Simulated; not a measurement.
# HF6Cs2Na, PBE: a self-consistent calculation at fixed positions

Program: an electronic-structure code (development build), plane waves with its own PAW datasets. The cell is a known structure type with other elements put in, then strained and with its atoms displaced. It was generated, and needn't be a real material.

## Input

Lengths are in Å, energies in eV and positions fractional. Keys for the starting density, mixing and convergence are left out.

```yaml
crystal:
  lattice:
    - [0.237612, 4.34808, 4.344852]
    - [4.47096, 0.101787, 4.480677]
    - [4.355443, 4.368388, 0.217305]
  atoms:
    - { symbol: H, position: [0.022077, 0.01968, 0.940934] }
    - { symbol: F, position: [0.777856, 0.210249, 0.242111] }
    - { symbol: F, position: [0.245356, 0.75575, 0.201966] }
    - { symbol: F, position: [0.229518, 0.797626, 0.786792] }
    - { symbol: F, position: [0.797602, 0.223002, 0.751004] }
    - { symbol: F, position: [0.233739, 0.216083, 0.796548] }
    - { symbol: F, position: [0.743137, 0.772767, 0.251439] }
    - { symbol: Cs, position: [0.226799, 0.249555, 0.249845] }
    - { symbol: Cs, position: [0.777772, 0.730189, 0.731986] }
    - { symbol: Na, position: [0.51906, 0.488123, 0.503233] }
kpoints:
  mp_grid: { grid: [4, 4, 4], shift: [0.5, 0.0, 0.0] }
magnetization:
  spin_polarized: false
scf:
  occupations: { method: fermi_dirac }
  lower_state_search: "off"
hamiltonian:
  pseudopotentials: { kind: paw }
  xc: pbe
basis:
  ecutwfc: 420
```

## Result

- Free energy: -17693.2852 eV per cell, -1769.3285 eV per atom (its zero depends on the PAW datasets)
- Energy extrapolated to zero smearing: -17693.0478 eV per cell
- Valence electrons: 70
- k-points at the start of the run: 32
- Spin: not polarised

Electrons near each atom are the smooth valence density's integral over a sphere (radii in Å: H 0.66, F 0.96, Cs 1.40, Na 1.40). The spheres may overlap, only waves up to 11 Å⁻¹ are summed, and the values aren't ionic charges.

| Atom | Electrons |
|---|---|
| H 1 | 0.28 |
| F 2 | 6.54 |
| F 3 | 6.52 |
| F 4 | 6.55 |
| F 5 | 6.58 |
| F 6 | 6.56 |
| F 7 | 6.55 |
| Cs 8 | 6.70 |
| Cs 9 | 6.69 |
| Na 10 | 8.38 |

Long-wave Fourier components of the smooth valence density, as its integral over the cell times exp(-iG·r), in electrons:

| h k l | d, Å | Re | Im |
|---|---|---|---|
| 1 1 1 | 5.181 | -0.64 | 0.26 |
| 0 1 0 | 5.021 | -0.65 | -0.65 |
| 0 0 1 | 4.843 | -2.18 | 0.18 |
| 1 0 0 | 4.812 | -0.80 | 0.58 |
| 1 0 1 | 4.306 | 10.8 | -3.89 |
| 1 1 0 | 4.293 | 10.6 | -3.75 |
| 0 1 1 | 4.282 | 11.3 | 1.90 |
| 1 2 1 | 3.164 | 4.34 | 4.47 |
| 1 1 2 | 3.079 | 4.11 | -1.48 |
| 2 1 1 | 3.066 | 2.66 | -2.22 |
| 0 1 -1 | 3.014 | 3.03 | 0.12 |
| 1 -1 0 | 2.996 | 3.26 | 0.74 |
| 1 0 -1 | 2.915 | 2.08 | -7.31 |
| 1 2 2 | 2.669 | -8.97 | 2.34 |

This state isn't known to be the ground state.
